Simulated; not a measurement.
# InLi2Au, a composed functional: a self-consistent calculation at fixed positions

Program: an electronic-structure code (development build), plane waves with its own PAW datasets. The cell is strained, with displaced atoms. It was generated, and needn't be a real material.

## Input

Lengths are in Å, energies in eV and positions fractional. Keys for the starting density, mixing and convergence are left out.

```yaml
crystal:
  lattice:
    - [-0.058378, 3.203773, 3.225835]
    - [3.135403, -0.004118, 3.171575]
    - [3.153558, 3.167668, -0.022273]
  atoms:
    - { symbol: In, position: [0.967913, 0.019822, 0.023768] }
    - { symbol: Li, position: [0.276593, 0.260575, 0.26437] }
    - { symbol: Au, position: [0.725396, 0.778931, 0.726781] }
    - { symbol: Li, position: [0.530346, 0.513986, 0.484124] }
kpoints:
  mp_grid: { grid: [5, 5, 5], shift: [0.5, 0.0, 0.5] }
magnetization:
  spin_polarized: false
scf:
  occupations: { method: fermi_dirac }
  lower_state_search: "off"
hamiltonian:
  pseudopotentials: { kind: paw }
  xc: { exchange: r2scan, correlation: pbesol }
basis:
  ecutwfc: 500
```

## Result

- Free energy: -19211.0768 eV per cell, -4802.7692 eV per atom (its zero depends on the PAW datasets)
- Energy extrapolated to zero smearing: -19211.0625 eV per cell
- Valence electrons: 38
- k-points at the start of the run: 63
- Spin: not polarised

Electrons near each atom are the smooth valence density's integral over a sphere (radii in Å: In 1.40, Li 1.40, Au 1.40). The spheres may overlap, only waves up to 11 Å⁻¹ are summed, and the values aren't ionic charges.

| Atom | Electrons |
|---|---|
| In 1 | 11.64 |
| Li 2 | 2.79 |
| Au 3 | 18.00 |
| Li 4 | 2.85 |

Long-wave Fourier components of the smooth valence density, as its integral over the cell times exp(-iG·r), in electrons:

| h k l | d, Å | Re | Im |
|---|---|---|---|
| 1 0 0 | 3.741 | 4.21 | 13.8 |
| 0 0 1 | 3.685 | 4.49 | 9.99 |
| 0 1 0 | 3.658 | 9.02 | 10.5 |
| 1 1 1 | 3.651 | 9.05 | -11.9 |
| 1 1 0 | 3.209 | -4.44 | 0.87 |
| 1 0 1 | 3.188 | -3.75 | -2.94 |
| 0 1 1 | 3.173 | -4.62 | -1.39 |
| 1 0 -1 | 2.284 | 17.0 | 1.43 |
| 2 1 1 | 2.273 | 16.6 | 1.71 |
| 1 -1 0 | 2.263 | 16.4 | 4.26 |
| 0 1 -1 | 2.251 | 16.6 | -2.83 |
| 1 1 2 | 2.235 | 16.4 | 0.22 |
| 1 2 1 | 2.230 | 16.6 | -2.60 |
| 2 1 0 | 1.952 | 4.51 | -3.37 |

This state isn't known to be the ground state.
